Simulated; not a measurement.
# Co2B2Se2, a composed functional: a self-consistent calculation at fixed positions

Program: an electronic-structure code (development build), plane waves with its own PAW datasets. The cell is a known structure type with other elements put in, at an estimated volume. It was generated, and needn't be a real material.

## Input

Lengths are in Å, energies in eV and positions fractional. Keys for the starting density, mixing and convergence are left out.

```yaml
crystal:
  lattice:
    - [3.231341, 0.0, 0.0]
    - [0.0, 3.231341, 0.0]
    - [0.0, 0.0, 7.406269]
  atoms:
    - { symbol: Co, position: [0.0, 0.5, 0.259] }
    - { symbol: Co, position: [0.5, 0.0, 0.741] }
    - { symbol: B, position: [0.0, 0.0, 0.0] }
    - { symbol: B, position: [0.5, 0.5, 0.0] }
    - { symbol: Se, position: [0.0, 0.5, 0.615] }
    - { symbol: Se, position: [0.5, 0.0, 0.385] }
kpoints:
  mp_grid: { grid: [6, 6, 3], shift: [0.5, 0.5, 0.0] }
magnetization:
  spin_polarized: false
scf:
  occupations: { method: fermi_dirac }
  lower_state_search: "off"
hamiltonian:
  pseudopotentials: { kind: paw }
  xc:
    exchange: { pbe: { weight: 1.0, kappa: 0.95, mu: 0.2291 } }
    correlation: pbe
basis:
  ecutwfc: 420
```

## Result

- Free energy: -21523.5512 eV per cell, -3587.2585 eV per atom (its zero depends on the PAW datasets)
- Energy extrapolated to zero smearing: -21523.4764 eV per cell
- Valence electrons: 72
- k-points at the start of the run: 12
- Spin: not polarised

Electrons near each atom are the smooth valence density's integral over a sphere (radii in Å: Co 1.39, B 1.15, Se 1.40). The spheres may overlap, only waves up to 11 Å⁻¹ are summed, and the values aren't ionic charges.

| Atom | Electrons |
|---|---|
| Co 1 | 16.73 |
| Co 2 | 16.73 |
| B 3 | 2.31 |
| B 4 | 2.31 |
| Se 5 | 15.19 |
| Se 6 | 15.19 |

Long-wave Fourier components of the smooth valence density, as its integral over the cell times exp(-iG·r), in electrons:

| h k l | d, Å | Re | Im |
|---|---|---|---|
| 0 0 1 | 7.406 | -18.8 | 0.00 |
| 0 0 2 | 3.703 | -21.0 | 0.00 |
| 0 1 1 | 2.962 | 0.00 | 10.8 |
| 0 1 -1 | 2.962 | 0.00 | -10.8 |
| 1 0 1 | 2.962 | 0.00 | -10.8 |
| 1 0 -1 | 2.962 | 0.00 | 10.8 |
| 0 0 3 | 2.469 | 16.0 | 0.00 |
| 0 1 2 | 2.435 | 0.00 | 15.9 |
| 0 1 -2 | 2.435 | 0.00 | -15.9 |
| 1 0 2 | 2.435 | 0.00 | -15.9 |
| 1 0 -2 | 2.435 | 0.00 | 15.9 |
| 1 1 0 | 2.285 | -37.6 | 0.00 |
| 1 -1 0 | 2.285 | -37.6 | 0.00 |
| 1 1 1 | 2.183 | 15.0 | 0.00 |

This state isn't known to be the ground state.
